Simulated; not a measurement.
# Zn4Zr2, PBE: a self-consistent calculation at fixed positions

Program: an electronic-structure code (development build), plane waves with its own PAW datasets. The cell is a known structure type with other elements put in, then strained and with its atoms displaced. It was generated, and needn't be a real material.

## Input

Lengths are in Å, energies in eV and positions fractional. Keys for the starting density, mixing and convergence are left out.

```yaml
crystal:
  lattice:
    - [2.609798, 4.542348, -0.057217]
    - [2.565674, -4.516847, -0.039715]
    - [0.10222, 0.010666, -5.489262]
  atoms:
    - { symbol: Zn, position: [0.68215, 0.319289, 0.73008] }
    - { symbol: Zn, position: [0.347341, 0.644609, 0.286202] }
    - { symbol: Zr, position: [0.3902, 0.692065, 0.792101] }
    - { symbol: Zr, position: [0.741774, 0.392452, 0.239815] }
    - { symbol: Zn, position: [0.067508, 0.030184, 0.006651] }
    - { symbol: Zn, position: [0.98144, 0.966569, 0.579842] }
kpoints:
  mp_grid: { grid: [4, 4, 4], shift: [0.5, 0.5, 0.0] }
magnetization:
  spin_polarized: false
scf:
  occupations: { method: fermi_dirac }
  lower_state_search: "off"
hamiltonian:
  pseudopotentials: { kind: paw }
  xc: pbe
basis:
  ecutwfc: 420
```

## Result

- Free energy: -21642.9150 eV per cell, -3607.1525 eV per atom (its zero depends on the PAW datasets)
- Energy extrapolated to zero smearing: -21642.8368 eV per cell
- Valence electrons: 72
- k-points at the start of the run: 32
- Spin: not polarised

Electrons near each atom are the smooth valence density's integral over a sphere (radii in Å: Zn 1.40, Zr 1.40). The spheres may overlap, only waves up to 11 Å⁻¹ are summed, and the values aren't ionic charges.

| Atom | Electrons |
|---|---|
| Zn 1 | 11.29 |
| Zn 2 | 11.25 |
| Zr 3 | 9.83 |
| Zr 4 | 9.80 |
| Zn 5 | 11.13 |
| Zn 6 | 11.09 |

Long-wave Fourier components of the smooth valence density, as the integral over the cell of the density times exp(-iG·r), in electrons:

| h k l | d, Å | Re | Im |
|---|---|---|---|
| 0 0 1 | 5.486 | 0.65 | 4.53 |
| 1 -1 0 | 4.529 | 2.64 | -0.13 |
| 1 0 0 | 4.511 | 2.25 | 1.02 |
| 0 1 0 | 4.473 | -0.32 | 1.66 |
| 1 0 1 | 3.545 | -4.52 | -4.24 |
| 0 1 1 | 3.520 | 5.69 | 6.08 |
| 1 -1 1 | 3.499 | 5.29 | 1.46 |
| 1 -1 -1 | 3.487 | -2.47 | -3.71 |
| 1 0 -1 | 3.427 | 5.91 | -5.31 |
| 0 1 -1 | 3.416 | -2.04 | -11.0 |
| 0 0 2 | 2.743 | -12.0 | -3.98 |
| 2 -1 0 | 2.619 | 37.0 | -14.4 |
| 1 -2 0 | 2.597 | 39.3 | -6.39 |
| 1 1 0 | 2.586 | 36.4 | -7.61 |

This state isn't known to be the ground state.
